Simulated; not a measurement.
# GeCu2S4Cd, PBE with spin-orbit coupling: a self-consistent calculation at fixed positions

Program: an electronic-structure code (development build), plane waves with its own PAW datasets. The cell is a known structure type with other elements put in, then strained and with its atoms displaced. It was generated, and needn't be a real material.

## Input

Lengths are in Å, energies in eV and positions fractional. Keys for the starting density, mixing and convergence are left out.

```yaml
crystal:
  lattice:
    - [0.011637, 5.645088, -0.005339]
    - [5.632849, 0.011637, 0.021531]
    - [2.801542, 2.833496, -5.347096]
  atoms:
    - { symbol: Ge, position: [0.484008, 0.497794, 0.991796] }
    - { symbol: Cu, position: [0.240804, 0.769587, 0.489928], spin: 1, spin_axis: [0.42012, 0.42491, -0.80184] }
    - { symbol: Cu, position: [0.729508, 0.226766, 0.510462], spin: 1, spin_axis: [0.42012, 0.42491, -0.80184] }
    - { symbol: S, position: [0.408197, 0.394669, 0.730721] }
    - { symbol: S, position: [0.590448, 0.14548, 0.262926] }
    - { symbol: S, position: [0.865338, 0.890903, 0.713405] }
    - { symbol: S, position: [0.13869, 0.584025, 0.277053] }
    - { symbol: Cd, position: [0.01056, 0.998757, 0.008352] }
kpoints:
  mp_grid: { grid: [4, 4, 4], shift: [0.0, 0.0, 0.5] }
magnetization:
  noncollinear: true
  spin_orbit: true
scf:
  occupations: { method: fermi_dirac }
hamiltonian:
  pseudopotentials: { kind: paw_fr }
  xc: pbe
basis:
  ecutwfc: 420
```

## Result

- Free energy: -29414.5775 eV per cell, -3676.8222 eV per atom (its zero depends on the PAW datasets)
- Energy extrapolated to zero smearing: -29414.5741 eV per cell
- Valence electrons: 96
- k-points at the start of the run: 64
- Spin: spinor wavefunctions, with every site's spin moment under 0.01 μB

Electrons near each atom are the smooth valence density's integral over a sphere (radii in Å: Ge 1.40, Cu 1.40, S 1.32, Cd 1.40). The spheres may overlap, only waves up to 11 Å⁻¹ are summed, and the values aren't ionic charges.

| Atom | Electrons |
|---|---|
| Ge 1 | 12.98 |
| Cu 2 | 18.55 |
| Cu 3 | 18.74 |
| S 4 | 5.41 |
| S 5 | 5.38 |
| S 6 | 5.39 |
| S 7 | 5.37 |
| Cd 8 | 18.65 |

Long-wave Fourier components of the smooth valence density, as the integral over the cell of the density times exp(-iG·r), in electrons:

| h k l | d, Å | Re | Im |
|---|---|---|---|
| 0 0 1 | 5.355 | -7.96 | -0.32 |
| 0 1 0 | 5.001 | 8.55 | -1.17 |
| 1 0 1 | 4.998 | 1.94 | -3.85 |
| 1 0 0 | 4.990 | 2.29 | -2.50 |
| 0 1 1 | 4.970 | 1.49 | -1.00 |
| 1 1 1 | 3.995 | -5.55 | -3.15 |
| 1 -1 0 | 3.979 | -5.25 | -2.56 |
| 1 1 0 | 3.209 | 53.5 | 14.9 |
| 1 -1 1 | 3.204 | 52.6 | 12.9 |
| 1 1 2 | 3.196 | 53.4 | -8.40 |
| 1 -1 -1 | 3.183 | 53.4 | -8.65 |
| 0 1 -1 | 3.026 | -1.05 | 0.27 |
| 1 0 2 | 3.020 | 8.85 | -3.91 |
| 1 0 -1 | 3.015 | 7.70 | -0.48 |

This state isn't known to be the ground state.
